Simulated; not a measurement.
# Si4N6Na2, a composed functional: a self-consistent calculation at fixed positions

Program: an electronic-structure code (development build), plane waves with its own PAW datasets. The cell is strained, with displaced atoms. It was generated, and needn't be a real material.

## Input

Lengths are in Å, energies in eV and positions fractional. Keys for the starting density, mixing and convergence are left out.

```yaml
crystal:
  lattice:
    - [4.690935, 2.81421, 0.098874]
    - [4.724782, -2.872456, 0.098941]
    - [-0.101916, 5.9e-05, -4.893492]
  atoms:
    - { symbol: Si, position: [0.030634, 0.315304, 0.000117] }
    - { symbol: Si, position: [0.987259, 0.674125, 0.499741] }
    - { symbol: Si, position: [0.68728, 0.982487, 0.993645] }
    - { symbol: Si, position: [0.324973, 0.020493, 0.506149] }
    - { symbol: "N", position: [0.070697, 0.377775, 0.631276] }
    - { symbol: "N", position: [0.927464, 0.625086, 0.13325] }
    - { symbol: "N", position: [0.628, 0.930336, 0.627427] }
    - { symbol: "N", position: [0.368119, 0.07617, 0.139037] }
    - { symbol: "N", position: [0.206605, 0.791671, 0.521453] }
    - { symbol: "N", position: [0.801579, 0.195372, 0.019783] }
    - { symbol: Na, position: [0.341171, 0.660951, 0.030677] }
    - { symbol: Na, position: [0.65813, 0.339677, 0.537547] }
kpoints:
  mp_grid: { grid: [4, 4, 4], shift: [0.0, 0.5, 0.5] }
magnetization:
  spin_polarized: false
scf:
  occupations: { method: fermi_dirac }
  lower_state_search: "off"
hamiltonian:
  pseudopotentials: { kind: paw }
  xc: { exchange: { rpw86: 0.66, b88: 0.34 }, correlation: lyp }
basis:
  ecutwfc: 420
```

## Result

- Free energy: -7907.0439 eV per cell, -658.9203 eV per atom (its zero depends on the PAW datasets)
- Energy extrapolated to zero smearing: -7907.0439 eV per cell
- Valence electrons: 64
- k-points at the start of the run: 32
- Spin: not polarised

Electrons near each atom are the smooth valence density's integral over a sphere (radii in Å: Si 1.40, N 1.02, Na 1.40). The spheres may overlap, only waves up to 11 Å⁻¹ are summed, and the values aren't ionic charges.

| Atom | Electrons |
|---|---|
| Si 1 | 5.57 |
| Si 2 | 5.74 |
| Si 3 | 5.54 |
| Si 4 | 5.65 |
| N 5 | 5.28 |
| N 6 | 5.28 |
| N 7 | 5.34 |
| N 8 | 5.25 |
| N 9 | 5.31 |
| N 10 | 5.35 |
| Na 11 | 8.44 |
| Na 12 | 8.45 |

Long-wave Fourier components of the smooth valence density, as the integral over the cell of the density times exp(-iG·r), in electrons:

| h k l | d, Å | Re | Im |
|---|---|---|---|
| 0 1 0 | 4.893 | -1.35 | -0.08 |
| 0 0 1 | 4.890 | -0.20 | 0.27 |
| 1 0 0 | 4.841 | -1.26 | -0.29 |
| 1 1 0 | 4.705 | 3.07 | 0.41 |
| 0 1 -1 | 3.497 | -2.88 | 3.53 |
| 1 0 -1 | 3.478 | 3.74 | -3.23 |
| 1 1 -1 | 3.463 | 0.59 | -0.77 |
| 0 1 1 | 3.422 | 3.25 | 3.22 |
| 1 0 1 | 3.403 | -2.86 | -3.69 |
| 1 1 1 | 3.322 | 0.14 | 0.24 |
| 1 -1 0 | 2.843 | -16.8 | 0.34 |
| 1 2 0 | 2.760 | -9.80 | 0.33 |
| 2 1 0 | 2.732 | -10.8 | 0.11 |
| 1 -1 -1 | 2.458 | 6.26 | 8.71 |

This state isn't known to be the ground state.
